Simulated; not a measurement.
# Ca2F12Pd2, PBE: a self-consistent calculation at fixed positions

Program: an electronic-structure code (development build), plane waves with its own PAW datasets. The cell is a slab in vacuum. It was generated, and needn't be a real material.

## Input

Lengths are in Å, energies in eV and positions fractional. Keys for the starting density, mixing and convergence are left out.

```yaml
crystal:
  lattice:
    - [4.927945, 0.0, 0.0]
    - [0.167305, 8.114627, 0.0]
    - [0.0, 0.0, 13.962173]
  atoms:
    - { symbol: Ca, position: [0.595032, 0.871494, 0.177216] }
    - { symbol: Ca, position: [0.08108, 0.293168, 0.378145] }
    - { symbol: F, position: [0.789417, 0.843817, 0.027829] }
    - { symbol: F, position: [0.288488, 0.287136, 0.239643] }
    - { symbol: F, position: [0.273758, 0.978361, 0.088914] }
    - { symbol: F, position: [0.752618, 0.437852, 0.30157] }
    - { symbol: F, position: [0.724328, 0.125728, 0.161044] }
    - { symbol: F, position: [0.245985, 0.565106, 0.367118] }
    - { symbol: F, position: [0.924795, 0.447623, 0.100691] }
    - { symbol: F, position: [0.406649, 0.872521, 0.30283] }
    - { symbol: F, position: [0.381076, 0.322265, 0.048175] }
    - { symbol: F, position: [0.93248, 0.759073, 0.255586] }
    - { symbol: F, position: [0.476392, 0.589286, 0.187866] }
    - { symbol: F, position: [0.955605, 0.045552, 0.38794] }
    - { symbol: Pd, position: [0.597937, 0.359499, 0.181024] }
    - { symbol: Pd, position: [0.08217, 0.810511, 0.374531] }
kpoints:
  mp_grid: { grid: [4, 3, 1], shift: [0.5, 0.5, 0.0] }
magnetization:
  spin_polarized: false
scf:
  occupations: { method: fermi_dirac }
  lower_state_search: "off"
hamiltonian:
  pseudopotentials: { kind: paw }
  xc: pbe
basis:
  ecutwfc: 420
```

## Result

- Free energy: -27273.2033 eV per cell, -1704.5752 eV per atom (its zero depends on the PAW datasets)
- Energy extrapolated to zero smearing: -27272.9210 eV per cell
- Valence electrons: 140
- k-points at the start of the run: 6
- Spin: not polarised

Electrons near each atom are the smooth valence density's integral over a sphere (radii in Å: Ca 1.40, F 0.96, Pd 1.40). The spheres may overlap, only waves up to 11 Å⁻¹ are summed, and the values aren't ionic charges.

| Atom | Electrons |
|---|---|
| Ca 1 | 8.82 |
| Ca 2 | 8.51 |
| F 3 | 6.45 |
| F 4 | 6.75 |
| F 5 | 6.49 |
| F 6 | 6.68 |
| F 7 | 6.65 |
| F 8 | 6.62 |
| F 9 | 6.49 |
| F 10 | 6.74 |
| F 11 | 6.45 |
| F 12 | 6.70 |
| F 13 | 6.65 |
| F 14 | 6.71 |
| Pd 15 | 17.59 |
| Pd 16 | 17.35 |

Long-wave Fourier components of the smooth valence density, as its integral over the cell times exp(-iG·r), in electrons:

| h k l | d, Å | Re | Im |
|---|---|---|---|
| 0 0 1 | 13.962 | 10.0 | -103 |
| 0 1 0 | 8.115 | -2.90 | 1.11 |
| 0 1 1 | 7.016 | -2.92 | -5.47 |
| 0 1 -1 | 7.016 | -2.93 | -17.7 |
| 0 0 2 | 6.981 | -30.1 | -2.42 |
| 0 1 2 | 5.292 | -8.16 | 7.23 |
| 0 1 -2 | 5.292 | 29.7 | -5.32 |
| 1 0 0 | 4.927 | 0.88 | 0.18 |
| 0 0 3 | 4.654 | 7.51 | -18.6 |
| 1 0 1 | 4.646 | -24.7 | 20.6 |
| 1 0 -1 | 4.646 | -28.3 | 12.1 |
| 1 1 0 | 4.250 | 13.5 | 10.8 |
| 1 -1 0 | 4.173 | 6.10 | -13.9 |
| 1 1 1 | 4.066 | -8.91 | -12.4 |

This state isn't known to be the ground state.
